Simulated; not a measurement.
# O8TaRb3, RPBE: a self-consistent calculation at fixed positions

Program: an electronic-structure code (development build), plane waves with its own PAW datasets. The cell is strained, with displaced atoms. It was generated, and needn't be a real material.

## Input

Lengths are in Å, energies in eV and positions fractional. Keys for the starting density, mixing and convergence are left out.

```yaml
crystal:
  lattice:
    - [-3.672332, 3.677497, 4.096191]
    - [3.59905, -3.655697, 4.013009]
    - [3.554801, 3.538166, -4.077119]
  atoms:
    - { symbol: O, position: [0.343754, 0.346369, 0.285905] }
    - { symbol: O, position: [0.667631, 0.929319, 0.002443] }
    - { symbol: O, position: [0.065259, 0.072198, 0.728939] }
    - { symbol: O, position: [0.936791, 0.654208, 0.997895] }
    - { symbol: Ta, position: [0.012098, 0.998314, 0.007189] }
    - { symbol: Rb, position: [0.504608, 0.505636, 0.99728] }
    - { symbol: O, position: [0.284143, 0.279083, 0.417701] }
    - { symbol: O, position: [0.716492, 0.159612, 0.000187] }
    - { symbol: O, position: [0.846905, 0.854693, 0.575536] }
    - { symbol: O, position: [0.150961, 0.741261, 0.996627] }
    - { symbol: Rb, position: [0.746644, 0.220765, 0.500335] }
    - { symbol: Rb, position: [0.244087, 0.755688, 0.502604] }
kpoints:
  mp_grid: { grid: [4, 4, 4], shift: [0.0, 0.5, 0.5] }
magnetization:
  spin_polarized: false
scf:
  occupations: { method: fermi_dirac }
  lower_state_search: "off"
hamiltonian:
  pseudopotentials: { kind: paw }
  xc: rpbe
basis:
  ecutwfc: 420
```

## Result

- Free energy: -24314.9464 eV per cell, -2026.2455 eV per atom (its zero depends on the PAW datasets)
- Energy extrapolated to zero smearing: -24314.9461 eV per cell
- Valence electrons: 88
- k-points at the start of the run: 32
- Spin: not polarised

Electrons near each atom are the smooth valence density's integral over a sphere (radii in Å: O 0.95, Ta 1.40, Rb 1.40). The spheres may overlap, only waves up to 11 Å⁻¹ are summed, and the values aren't ionic charges.

| Atom | Electrons |
|---|---|
| O 1 | 6.12 |
| O 2 | 5.69 |
| O 3 | 5.83 |
| O 4 | 5.78 |
| Ta 5 | 11.19 |
| Rb 6 | 7.49 |
| O 7 | 6.11 |
| O 8 | 5.63 |
| O 9 | 5.81 |
| O 10 | 5.78 |
| Rb 11 | 7.51 |
| Rb 12 | 7.50 |

Long-wave Fourier components of the smooth valence density, as the integral over the cell of the density times exp(-iG·r), in electrons:

| h k l | d, Å | Re | Im |
|---|---|---|---|
| 1 0 -1 | 5.411 | 12.4 | -0.35 |
| 1 0 0 | 5.402 | 11.6 | -0.25 |
| 0 1 -1 | 5.376 | 11.0 | 0.75 |
| 0 1 0 | 5.316 | 13.3 | 0.18 |
| 1 -1 0 | 5.163 | 13.8 | -0.69 |
| 0 0 1 | 4.997 | 13.3 | -0.19 |
| 1 1 -1 | 4.054 | 0.17 | -2.80 |
| 1 -1 1 | 3.606 | 2.56 | -2.55 |
| 1 -1 -1 | 3.575 | 2.80 | -1.47 |
| 2 0 -1 | 3.214 | 14.2 | -19.3 |
| 0 2 -1 | 3.163 | 12.6 | -15.2 |
| 1 1 -2 | 3.162 | 15.6 | 18.5 |
| 1 1 0 | 3.134 | 14.7 | 17.8 |
| 2 -1 0 | 3.040 | -3.42 | -16.4 |

This state isn't known to be the ground state.
